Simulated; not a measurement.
# Pt2Sn2Hf2, HSE06: a self-consistent calculation at fixed positions

Program: an electronic-structure code (development build), plane waves with its own PAW datasets. The cell is strained, with displaced atoms. It was generated, and needn't be a real material.

## Input

Lengths are in Å, energies in eV and positions fractional. Keys for the starting density, mixing and convergence are left out.

```yaml
crystal:
  lattice:
    - [-3.11074, 0.042595, 3.008194]
    - [3.312818, -0.135247, 3.210272]
    - [-0.177842, 6.380953, -0.092652]
  atoms:
    - { symbol: Pt, position: [0.018104, 0.988784, 0.496784] }
    - { symbol: Pt, position: [0.486546, 0.492559, 0.00089] }
    - { symbol: Sn, position: [0.00952, 0.987411, 0.00453] }
    - { symbol: Sn, position: [0.494485, 0.490917, 0.503233] }
    - { symbol: Hf, position: [0.964719, 0.504981, 0.225189] }
    - { symbol: Hf, position: [0.478232, 0.995035, 0.745284] }
kpoints:
  mp_grid: { grid: [3, 3, 2], shift: [0, 0, 0] }
magnetization:
  spin_polarized: false
scf:
  occupations: { method: fermi_dirac }
hamiltonian:
  pseudopotentials: { kind: paw }
  xc: hse06
basis:
  ecutwfc: 420
```

## Result

The hybrid ran on the mesh above. Its free energy and density were then corrected to a 4×4×3 mesh, by adding the change that a PBE run showed between the two meshes.

- Free energy: -68551.1720 eV per cell, -11425.1953 eV per atom (its zero depends on the PAW datasets)
- Valence electrons: 116
- k-points at the start of the run: 10
- Spin: not polarised

Electrons near each atom are the smooth valence density's integral over a sphere (radii in Å: Pt 1.40, Sn 1.40, Hf 1.40). The spheres may overlap, only waves up to 11 Å⁻¹ are summed, and the values aren't ionic charges.

| Atom | Electrons |
|---|---|
| Pt 1 | 17.07 |
| Pt 2 | 17.16 |
| Sn 3 | 12.57 |
| Sn 4 | 12.47 |
| Hf 5 | 24.24 |
| Hf 6 | 24.20 |

Long-wave Fourier components of the smooth valence density, as the integral over the cell of the density times exp(-iG·r), in electrons:

| h k l | d, Å | Re | Im |
|---|---|---|---|
| 0 0 1 | 6.372 | 2.94 | -0.24 |
| 0 1 0 | 4.605 | -0.03 | 1.92 |
| 1 0 0 | 4.324 | -0.36 | -2.01 |
| 0 1 -1 | 3.841 | -10.4 | -39.0 |
| 0 1 1 | 3.632 | -10.0 | 37.6 |
| 1 0 1 | 3.608 | 3.98 | -37.3 |
| 1 0 -1 | 3.549 | -9.55 | 38.8 |
| 1 -1 0 | 3.203 | 4.42 | -9.59 |
| 0 0 2 | 3.186 | 4.86 | -7.17 |
| 1 1 0 | 3.104 | 4.18 | -4.46 |
| 1 -1 1 | 2.926 | -4.43 | -0.15 |
| 1 1 -1 | 2.820 | -1.78 | 1.42 |
| 1 -1 -1 | 2.802 | 0.51 | 1.70 |
| 1 1 1 | 2.761 | -2.36 | 0.24 |

This state isn't known to be the ground state.
